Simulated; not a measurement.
# Cu2, PBE: a self-consistent calculation at fixed positions

Program: an electronic-structure code (development build), plane waves with its own PAW datasets. The system is an isolated atom, molecule or cluster in a periodic box.

## Input

Lengths are in Å, energies in eV and positions fractional. Keys for the starting density, mixing and convergence are left out.

```yaml
crystal:
  lattice:
    - [12.171774, 0.0, 0.0]
    - [0.0, 12.458285, 0.0]
    - [0.0, 0.0, 11.461538]
  atoms:
    - { symbol: Cu, position: [0.386127, 0.125036, 0.410893] }
    - { symbol: Cu, position: [0.575581, 0.018741, 0.524918] }
kpoints:
  mp_grid: { grid: [1, 1, 1], shift: [0.0, 0.0, 0.0] }
magnetization:
  spin_polarized: false
scf:
  occupations: { method: fermi_dirac, width: 0.0195 }
  lower_state_search: "off"
hamiltonian:
  pseudopotentials: { kind: paw }
  xc: pbe
basis:
  ecutwfc: 420
```

## Result

- Free energy: -13244.6592 eV per cell, -6622.3296 eV per atom (its zero depends on the PAW datasets)
- Energy extrapolated to zero smearing: -13244.6592 eV per cell
- Valence electrons: 38
- k-points at the start of the run: 1
- Spin: not polarised

Electrons near each atom are the smooth valence density's integral over a sphere (radii in Å: Cu 1.40). The spheres may overlap, only waves up to 11 Å⁻¹ are summed, and the values aren't ionic charges.

| Atom | Electrons |
|---|---|
| Cu 1 | 17.91 |
| Cu 2 | 17.91 |

Long-wave Fourier components of the smooth valence density, as its integral over the cell times exp(-iG·r), in electrons:

| h k l | d, Å | Re | Im |
|---|---|---|---|
| 0 1 0 | 12.458 | 31.7 | -15.4 |
| 1 0 0 | 12.172 | -30.7 | -3.71 |
| 0 0 1 | 11.461 | -34.1 | -6.98 |
| 1 1 0 | 8.706 | -33.4 | 11.5 |
| 1 -1 0 | 8.706 | -18.6 | -11.9 |
| 0 1 1 | 8.435 | -35.3 | 9.02 |
| 0 1 -1 | 8.435 | -22.4 | 17.1 |
| 1 0 1 | 8.344 | 20.2 | 6.74 |
| 1 0 -1 | 8.344 | 35.3 | -2.88 |
| 1 1 1 | 6.933 | 29.0 | -3.78 |
| 1 1 -1 | 6.933 | 30.7 | -18.1 |
| 1 -1 1 | 6.933 | 7.37 | 7.20 |
| 1 -1 -1 | 6.933 | 28.1 | 10.9 |
| 0 2 0 | 6.229 | 17.2 | -21.8 |

This state isn't known to be the ground state.
